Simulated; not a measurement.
# Mn2S4, PBE with spin-orbit coupling: a self-consistent calculation at fixed positions

Program: an electronic-structure code (development build), plane waves with its own PAW datasets. The cell is a known structure type with other elements put in, at an estimated volume. It was generated, and needn't be a real material.

## Input

Lengths are in Å, energies in eV and positions fractional. Keys for the starting density, mixing and convergence are left out.

```yaml
crystal:
  lattice:
    - [3.121588, 0.0, 0.0]
    - [-1.560794, 2.703375, 0.0]
    - [0.0, 0.0, 12.456529]
  atoms:
    - { symbol: Mn, position: [0.3333, 0.6667, 0.25], spin: 4.5, spin_axis: [0.0, 0.0, 1.0] }
    - { symbol: Mn, position: [0.6666, 0.3333, 0.75], spin: 4.5, spin_axis: [0.0, 0.0, 1.0] }
    - { symbol: S, position: [0.3333, 0.6667, 0.625] }
    - { symbol: S, position: [0.6666, 0.3333, 0.125] }
    - { symbol: S, position: [0.3333, 0.6667, 0.875] }
    - { symbol: S, position: [0.6667, 0.3334, 0.375] }
kpoints:
  mp_grid: { grid: [7, 7, 2], shift: [0.0, 0.0, 0.5] }
magnetization:
  noncollinear: true
  spin_orbit: true
scf:
  occupations: { method: fermi_dirac }
hamiltonian:
  pseudopotentials: { kind: paw_fr }
  xc: pbe
basis:
  ecutwfc: 420
```

## Result

- Free energy: -11408.4430 eV per cell, -1901.4072 eV per atom (its zero depends on the PAW datasets)
- Energy extrapolated to zero smearing: -11408.3722 eV per cell
- Valence electrons: 54
- k-points at the start of the run: 98
- Spin: spinor wavefunctions
- Total spin moment of the cell: about (0.0, 0.0, 2.3) μB

Electrons near each atom are the smooth valence density's integral over a sphere (radii in Å: Mn 1.40, S 1.32). The spheres may overlap, only waves up to 11 Å⁻¹ are summed, and the values aren't ionic charges. The spin moments are the program's own, under a smooth weight round each atom that overlaps its neighbours', so an atom can show some of a neighbour's spin and they needn't add up to the total.

| Atom | Electrons | Spin moment (x, y, z), μB |
|---|---|---|
| Mn 1 | 14.75 | 0.00, 0.00, 1.34 |
| Mn 2 | 14.75 | 0.00, 0.00, 1.34 |
| S 3 | 5.24 | 0.00, 0.00, -0.09 |
| S 4 | 5.24 | 0.00, 0.00, -0.09 |
| S 5 | 5.24 | 0.00, 0.00, -0.09 |
| S 6 | 5.24 | 0.00, 0.00, -0.09 |

Long-wave Fourier components of the smooth valence density, as its integral over the cell times exp(-iG·r), in electrons:

| h k l | d, Å | Re | Im |
|---|---|---|---|
| 0 0 2 | 6.228 | -27.1 | 0.00 |
| 0 0 4 | 3.114 | 10.3 | 0.00 |
| 0 1 0 | 2.703 | -13.9 | 0.00 |
| 1 0 0 | 2.703 | -14.0 | 0.00 |
| 1 -1 0 | 2.703 | -14.0 | 0.00 |
| 0 1 1 | 2.642 | 11.6 | 0.00 |
| 0 1 -1 | 2.642 | -11.6 | 0.00 |
| 1 0 1 | 2.642 | -11.6 | 0.00 |
| 1 0 -1 | 2.642 | 11.6 | 0.00 |
| 1 -1 1 | 2.642 | 11.6 | 0.00 |
| 1 -1 -1 | 2.642 | -11.6 | 0.00 |
| 0 1 2 | 2.480 | 9.06 | 0.00 |
| 0 1 -2 | 2.480 | 9.06 | 0.00 |
| 1 0 2 | 2.480 | 9.06 | 0.00 |

This state isn't known to be the ground state.
